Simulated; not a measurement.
# Er2H2Ge2Co2, r2SCAN: a self-consistent calculation at fixed positions

Program: an electronic-structure code (development build), plane waves with its own PAW datasets. The cell is a known structure type with other elements put in, at an estimated volume. It was generated, and needn't be a real material.

## Input

Lengths are in Å, energies in eV and positions fractional. Keys for the starting density, mixing and convergence are left out.

```yaml
crystal:
  lattice:
    - [3.91158171, 0.0, 0.0]
    - [0.0, 3.91158171, 0.0]
    - [0.0, 0.0, 7.48912972]
  atoms:
    - { symbol: Er, position: [0.25, 0.25, 0.6709] }
    - { symbol: Er, position: [0.75, 0.75, 0.3291] }
    - { symbol: H, position: [0.25, 0.75, 0.5] }
    - { symbol: H, position: [0.75, 0.25, 0.5] }
    - { symbol: Ge, position: [0.25, 0.25, 0.1643] }
    - { symbol: Ge, position: [0.75, 0.75, 0.8357] }
    - { symbol: Co, position: [0.75, 0.25, 0.0] }
    - { symbol: Co, position: [0.25, 0.75, 0.0] }
kpoints:
  mp_grid: { grid: [5, 5, 3], shift: [0.0, 0.0, 0.5] }
magnetization:
  spin_polarized: false
scf:
  occupations: { method: fermi_dirac }
  lower_state_search: standard
hamiltonian:
  pseudopotentials: { kind: paw }
  xc: r2scan
basis:
  ecutwfc: 500
```

## Result

- Free energy: -43099.1179 eV per cell, -5387.3897 eV per atom (its zero depends on the PAW datasets)
- Energy extrapolated to zero smearing: -43098.7394 eV per cell
- Valence electrons: 108
- k-points at the start of the run: 38 (the crystal's symmetry wasn't imposed)
- Spin: not polarised

Electrons near each atom are the smooth valence density's integral over a sphere (radii in Å: Er 1.40, H 0.66, Ge 1.40, Co 1.39). The spheres may overlap, only waves up to 11 Å⁻¹ are summed, and the values aren't ionic charges.

| Atom | Electrons |
|---|---|
| Er 1 | 20.00 |
| Er 2 | 20.00 |
| H 3 | 0.67 |
| H 4 | 0.67 |
| Ge 5 | 13.44 |
| Ge 6 | 13.44 |
| Co 7 | 17.04 |
| Co 8 | 17.04 |

Long-wave Fourier components of the smooth valence density, as its integral over the cell times exp(-iG·r), in electrons:

| h k l | d, Å | Re | Im |
|---|---|---|---|
| 0 0 1 | 7.489 | 24.4 | 0.00 |
| 0 0 2 | 3.745 | 1.24 | 0.00 |
| 0 1 1 | 3.467 | 9.80 | 0.00 |
| 0 1 -1 | 3.467 | -9.80 | 0.00 |
| 1 0 1 | 3.467 | 9.80 | 0.00 |
| 1 0 -1 | 3.467 | -9.80 | 0.00 |
| 1 1 0 | 2.766 | -20.3 | 0.00 |
| 1 -1 0 | 2.766 | 20.3 | 0.00 |
| 0 1 2 | 2.705 | -38.7 | 0.00 |
| 0 1 -2 | 2.705 | 38.7 | 0.00 |
| 1 0 2 | 2.705 | -38.7 | 0.00 |
| 1 0 -2 | 2.705 | 38.7 | 0.00 |
| 1 1 1 | 2.595 | 25.3 | 0.00 |
| 1 1 -1 | 2.595 | 25.3 | 0.00 |

This state isn't known to be the ground state.
